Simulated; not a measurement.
# Sb4Ni4Ce4, r2SCAN: a self-consistent calculation at fixed positions

Program: an electronic-structure code (development build), plane waves with its own PAW datasets. The cell is a known structure type with other elements put in, then strained and with its atoms displaced. It was generated, and needn't be a real material.

## Input

Lengths are in Å, energies in eV and positions fractional. Keys for the starting density, mixing and convergence are left out.

```yaml
crystal:
  lattice:
    - [7.785443, 0.038343, -0.018412]
    - [0.022795, 4.869212, -0.149884]
    - [-0.018389, -0.251804, 7.754732]
  atoms:
    - { symbol: Sb, position: [0.791202, 0.245355, 0.589299] }
    - { symbol: Sb, position: [0.711113, 0.755796, 0.105569] }
    - { symbol: Sb, position: [0.322844, 0.257843, 0.927501] }
    - { symbol: Sb, position: [0.187734, 0.736852, 0.403413] }
    - { symbol: Ni, position: [0.201438, 0.272519, 0.576656] }
    - { symbol: Ni, position: [0.289813, 0.780232, 0.076389] }
    - { symbol: Ni, position: [0.703066, 0.254927, 0.927045] }
    - { symbol: Ni, position: [0.802725, 0.724293, 0.432385] }
    - { symbol: Ce, position: [0.997008, 0.229499, 0.205093] }
    - { symbol: Ce, position: [0.498303, 0.749535, 0.713065] }
    - { symbol: Ce, position: [0.497348, 0.253069, 0.307689] }
    - { symbol: Ce, position: [0.979954, 0.737883, 0.783512] }
kpoints:
  mp_grid: { grid: [3, 4, 3], shift: [0.5, 0.0, 0.5] }
magnetization:
  spin_polarized: false
scf:
  occupations: { method: cold, width: 0.1157 }
  lower_state_search: standard
hamiltonian:
  pseudopotentials: { kind: paw }
  xc: r2scan
basis:
  ecutwfc: 500
```

## Result

- Free energy: -75743.5389 eV per cell, -6311.9616 eV per atom (its zero depends on the PAW datasets)
- Energy extrapolated to zero smearing: -75743.5076 eV per cell
- Valence electrons: 180
- k-points at the start of the run: 19
- Spin: not polarised

Electrons near each atom are the smooth valence density's integral over a sphere (radii in Å: Sb 1.40, Ni 1.38, Ce 1.40). The spheres may overlap, only waves up to 11 Å⁻¹ are summed, and the values aren't ionic charges.

| Atom | Electrons |
|---|---|
| Sb 1 | 13.25 |
| Sb 2 | 13.20 |
| Sb 3 | 13.19 |
| Sb 4 | 13.20 |
| Ni 5 | 17.36 |
| Ni 6 | 17.43 |
| Ni 7 | 17.42 |
| Ni 8 | 17.49 |
| Ce 9 | 9.25 |
| Ce 10 | 9.23 |
| Ce 11 | 9.25 |
| Ce 12 | 9.25 |

Long-wave Fourier components of the smooth valence density, as the integral over the cell of the density times exp(-iG·r), in electrons:

| h k l | d, Å | Re | Im |
|---|---|---|---|
| 1 0 0 | 7.785 | 0.79 | 2.45 |
| 0 0 1 | 7.743 | -0.98 | -1.83 |
| 1 0 -1 | 5.502 | -19.7 | 0.81 |
| 1 0 1 | 5.478 | -24.1 | -3.19 |
| 0 1 0 | 4.862 | -2.87 | -0.31 |
| 0 1 -1 | 4.240 | -17.6 | 1.46 |
| 1 1 0 | 4.141 | -1.76 | 3.15 |
| 1 -1 0 | 4.106 | -1.60 | -6.27 |
| 0 1 1 | 4.005 | 31.7 | -3.78 |
| 2 0 0 | 3.893 | -57.6 | 2.96 |
| 0 0 2 | 3.872 | 32.1 | -2.46 |
| 1 1 -1 | 3.740 | 21.0 | -2.28 |
| 1 -1 1 | 3.707 | -19.6 | -3.71 |
| 1 1 1 | 3.569 | 17.0 | -2.73 |

This state isn't known to be the ground state. Spin polarisation was switched off, and a magnetic state may lie much lower.
